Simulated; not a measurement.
# Cd2F8Cu2, PBE +U: a self-consistent calculation at fixed positions

Program: an electronic-structure code (development build), plane waves with its own PAW datasets. The cell is a crystal's, with a point defect. It was generated, and needn't be a real material.

## Input

Lengths are in Å, energies in eV and positions fractional. Keys for the starting density, mixing and convergence are left out.

```yaml
crystal:
  lattice:
    - [0.189075, 5.390797, -0.065341]
    - [5.259798, 0.189075, -0.044997]
    - [2.768016, 2.853217, -4.977882]
  atoms:
    - { symbol: Cd, position: [0.166141, 0.250801, 0.537164] }
    - { symbol: Cd, position: [0.763772, 0.776835, 0.474383] }
    - { symbol: F, position: [0.482217, 0.013115, 0.026291] }
    - { symbol: Cu, position: [0.99557, 0.475036, 0.005993] }
    - { symbol: F, position: [0.807031, 0.290969, 0.769537] }
    - { symbol: F, position: [0.273847, 0.440457, 0.777474] }
    - { symbol: Cu, position: [0.415994, 0.946069, 0.737199] }
    - { symbol: F, position: [0.947603, 0.818262, 0.743408] }
    - { symbol: F, position: [0.674493, 0.545965, 0.235922] }
    - { symbol: F, position: [0.15915, 0.670697, 0.276597] }
    - { symbol: F, position: [0.058187, 0.173384, 0.242157] }
    - { symbol: F, position: [0.569387, 0.098326, 0.245113] }
kpoints:
  mp_grid: { grid: [4, 4, 4], shift: [0.0, 0.5, 0.5] }
magnetization:
  spin_polarized: true
scf:
  occupations: { method: fermi_dirac }
hamiltonian:
  pseudopotentials: { kind: paw }
  xc: pbe
  hubbard:
    projectors: all-electron-ortho-atomic
    sites: [{ species: Cu, l: d, u_eff: 6.41 }]
total_charge: 1
basis:
  ecutwfc: 420
```

## Result

- Free energy: -36220.9846 eV per cell, -3018.4154 eV per atom (its zero depends on the PAW datasets)
- Energy extrapolated to zero smearing: -36220.9207 eV per cell
- Valence electrons: 133
- k-points at the start of the run: 32
- Spin: collinear
- Total spin moment of the cell: about 0.8 μB

Electrons near each atom are the smooth valence density's integral over a sphere (radii in Å: Cd 1.40, F 0.96, Cu 1.40). The spheres may overlap, only waves up to 11 Å⁻¹ are summed, and the values aren't ionic charges. The spin moments are the program's own, from other spheres that don't overlap.

| Atom | Electrons | Spin moment, μB |
|---|---|---|
| Cd 1 | 19.03 | 0.02 |
| Cd 2 | 18.69 | 0.01 |
| F 3 | 6.41 | 0.71 |
| Cu 4 | 20.49 | -0.54 |
| F 5 | 6.69 | 0.23 |
| F 6 | 6.84 | -0.01 |
| Cu 7 | 18.26 | 0.02 |
| F 8 | 6.68 | 0.00 |
| F 9 | 6.66 | 0.05 |
| F 10 | 6.68 | 0.14 |
| F 11 | 6.74 | -0.01 |
| F 12 | 6.54 | 0.25 |

Long-wave Fourier components of the smooth valence density, as its integral over the cell times exp(-iG·r), in electrons:

| h k l | d, Å | Re | Im |
|---|---|---|---|
| 0 0 1 | 4.921 | -9.66 | 9.84 |
| 1 0 1 | 4.769 | 14.6 | -6.64 |
| 1 0 0 | 4.673 | 13.6 | -4.06 |
| 0 1 1 | 4.663 | -13.9 | 4.97 |
| 0 1 0 | 4.601 | 2.39 | -2.32 |
| 1 1 1 | 3.897 | 11.6 | -6.65 |
| 1 -1 0 | 3.631 | -10.6 | 6.29 |
| 1 1 2 | 3.100 | -48.0 | 6.47 |
| 1 1 0 | 3.012 | -48.3 | -11.0 |
| 1 -1 1 | 2.929 | -42.7 | -13.9 |
| 1 -1 -1 | 2.915 | -39.3 | 2.71 |
| 1 0 2 | 2.831 | 14.0 | 7.76 |
| 0 1 2 | 2.803 | -24.5 | -7.50 |
| 1 0 -1 | 2.771 | -8.90 | 4.48 |

This state isn't known to be the ground state.
